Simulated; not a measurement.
# Br2F6, a composed functional: a self-consistent calculation at fixed positions

Program: an electronic-structure code (development build), plane waves with its own PAW datasets. The cell is a known structure type with other elements put in, at an estimated volume. It was generated, and needn't be a real material.

## Input

Lengths are in Å, energies in eV and positions fractional. Keys for the starting density, mixing and convergence are left out.

```yaml
crystal:
  lattice:
    - [5.413305, 0.0, 0.0]
    - [-2.706653, 4.688061, 0.0]
    - [-2.706653, 1.562687, 4.676698]
  atoms:
    - { symbol: Br, position: [0.0, 0.0, 0.0] }
    - { symbol: Br, position: [0.5, 0.5, 0.5] }
    - { symbol: F, position: [0.1424, 0.6425, 0.2499] }
    - { symbol: F, position: [0.3575, 0.25, 0.2499] }
    - { symbol: F, position: [0.75, 0.8576, 0.2499] }
    - { symbol: F, position: [0.8576, 0.3575, 0.7501] }
    - { symbol: F, position: [0.6425, 0.75, 0.7501] }
    - { symbol: F, position: [0.25, 0.1424, 0.7501] }
kpoints:
  mp_grid: { grid: [4, 4, 4], shift: [0.0, 0.0, 0.5] }
magnetization:
  spin_polarized: false
scf:
  occupations: { method: fermi_dirac, width: 0.0279 }
  lower_state_search: "off"
hamiltonian:
  pseudopotentials: { kind: paw }
  xc:
    exchange: { pbe: { weight: 1.0, kappa: 0.799, mu: 0.165 } }
    correlation: pbe
basis:
  ecutwfc: 420
```

## Result

- Free energy: -10312.4744 eV per cell, -1289.0593 eV per atom (its zero depends on the PAW datasets)
- Energy extrapolated to zero smearing: -10312.4686 eV per cell
- Valence electrons: 56
- k-points at the start of the run: 12
- Spin: not polarised

Electrons near each atom are the smooth valence density's integral over a sphere (radii in Å: Br 1.40, F 0.96). The spheres may overlap, only waves up to 11 Å⁻¹ are summed, and the values aren't ionic charges.

| Atom | Electrons |
|---|---|
| Br 1 | 6.28 |
| Br 2 | 6.28 |
| F 3 | 6.63 |
| F 4 | 6.63 |
| F 5 | 6.63 |
| F 6 | 6.63 |
| F 7 | 6.63 |
| F 8 | 6.63 |

Long-wave Fourier components of the smooth valence density, as its integral over the cell times exp(-iG·r), in electrons:

| h k l | d, Å | Re | Im |
|---|---|---|---|
| 0 0 1 | 4.677 | 0.02 | 0.00 |
| 0 1 1 | 3.898 | 14.1 | 0.00 |
| 1 -1 0 | 3.898 | 14.1 | 0.00 |
| 1 0 -1 | 3.898 | 14.1 | 0.00 |
| 0 1 -1 | 2.808 | -1.33 | 0.00 |
| 1 0 1 | 2.808 | -1.33 | 0.00 |
| 1 -1 -2 | 2.808 | -1.33 | 0.00 |
| 1 -2 -1 | 2.707 | -9.49 | 0.00 |
| 1 1 0 | 2.707 | -9.49 | 0.00 |
| 2 -1 -1 | 2.707 | -9.49 | 0.00 |
| 1 1 1 | 2.343 | 20.4 | 0.00 |
| 1 1 -1 | 2.343 | -20.4 | 0.00 |
| 1 -2 0 | 2.343 | 20.4 | 0.00 |
| 1 -2 -2 | 2.343 | -20.4 | 0.00 |

This state isn't known to be the ground state.
